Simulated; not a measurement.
# Hg2As2Mn2F2, PBE with spin-orbit coupling: a self-consistent calculation at fixed positions

Program: an electronic-structure code (development build), plane waves with its own PAW datasets. The cell is a known structure type with other elements put in, then strained and with its atoms displaced. It was generated, and needn't be a real material.

## Input

Lengths are in Å, energies in eV and positions fractional. Keys for the starting density, mixing and convergence are left out.

```yaml
crystal:
  lattice:
    - [3.917412, -0.060408, -0.010729]
    - [-0.060408, 4.090498, -0.115276]
    - [-0.023642, -0.254022, 8.675683]
  atoms:
    - { symbol: Hg, position: [0.508844, 0.017896, 0.348684] }
    - { symbol: Hg, position: [0.015925, 0.533348, 0.648689] }
    - { symbol: As, position: [0.000199, 0.505347, 0.156258] }
    - { symbol: As, position: [0.477186, 0.032936, 0.811894] }
    - { symbol: Mn, position: [0.984922, 0.015312, 0.000433], spin: 4.5, spin_axis: [-0.00272, -0.02927, 0.99957] }
    - { symbol: Mn, position: [0.500978, 0.498104, 0.997881], spin: -4.5, spin_axis: [-0.00272, -0.02927, 0.99957] }
    - { symbol: F, position: [0.501313, 0.509195, 0.50131] }
    - { symbol: F, position: [0.017933, 0.993927, 0.482168] }
kpoints:
  mp_grid: { grid: [5, 5, 2], shift: [0.5, 0.0, 0.0] }
magnetization:
  noncollinear: true
  spin_orbit: true
scf:
  occupations: { method: fermi_dirac, width: 0.0713 }
hamiltonian:
  pseudopotentials: { kind: paw_fr }
  xc: pbe
basis:
  ecutwfc: 420
```

## Result

- Free energy: -46832.9591 eV per cell, -5854.1199 eV per atom (its zero depends on the PAW datasets)
- Energy extrapolated to zero smearing: -46832.9360 eV per cell
- Valence electrons: 114
- k-points at the start of the run: 50
- Spin: spinor wavefunctions
- Total spin moment of the cell: about (-0.3, 0.1, 0.1) μB

Electrons near each atom are the smooth valence density's integral over a sphere (radii in Å: Hg 1.40, As 1.40, Mn 1.40, F 0.96). The spheres may overlap, only waves up to 11 Å⁻¹ are summed, and the values aren't ionic charges. The spin moments are the program's own, under a smooth weight round each atom that overlaps its neighbours', so an atom can show some of a neighbour's spin and they needn't add up to the total.

| Atom | Electrons | Spin moment (x, y, z), μB |
|---|---|---|
| Hg 1 | 18.39 | 0.00, 0.00, -0.01 |
| Hg 2 | 18.39 | 0.00, 0.00, 0.00 |
| As 3 | 14.28 | 0.00, 0.00, 0.00 |
| As 4 | 14.07 | 0.01, 0.00, -0.01 |
| Mn 5 | 14.42 | 0.01, -0.27, 3.02 |
| Mn 6 | 14.47 | -0.28, 0.34, -2.95 |
| F 7 | 6.66 | 0.00, 0.00, 0.00 |
| F 8 | 6.66 | 0.00, 0.00, -0.01 |

Long-wave Fourier components of the smooth valence density, as its integral over the cell times exp(-iG·r), in electrons:

| h k l | d, Å | Re | Im |
|---|---|---|---|
| 0 0 1 | 8.665 | 6.10 | 0.59 |
| 0 0 2 | 4.332 | 13.9 | -1.33 |
| 0 1 0 | 4.084 | -0.09 | -1.31 |
| 1 0 0 | 3.916 | 0.00 | -1.77 |
| 0 1 -1 | 3.779 | -0.82 | 0.93 |
| 0 1 1 | 3.615 | -3.25 | -7.52 |
| 1 0 -1 | 3.578 | -1.29 | -0.99 |
| 1 0 1 | 3.559 | 5.03 | 4.03 |
| 0 1 -2 | 3.061 | -9.44 | -40.8 |
| 1 0 -2 | 2.915 | 4.04 | 39.7 |
| 1 0 2 | 2.895 | 2.66 | -36.2 |
| 0 1 2 | 2.890 | 1.67 | 39.7 |
| 0 0 3 | 2.888 | 14.3 | -6.53 |
| 1 -1 0 | 2.870 | -12.3 | -4.47 |

This state isn't known to be the ground state.
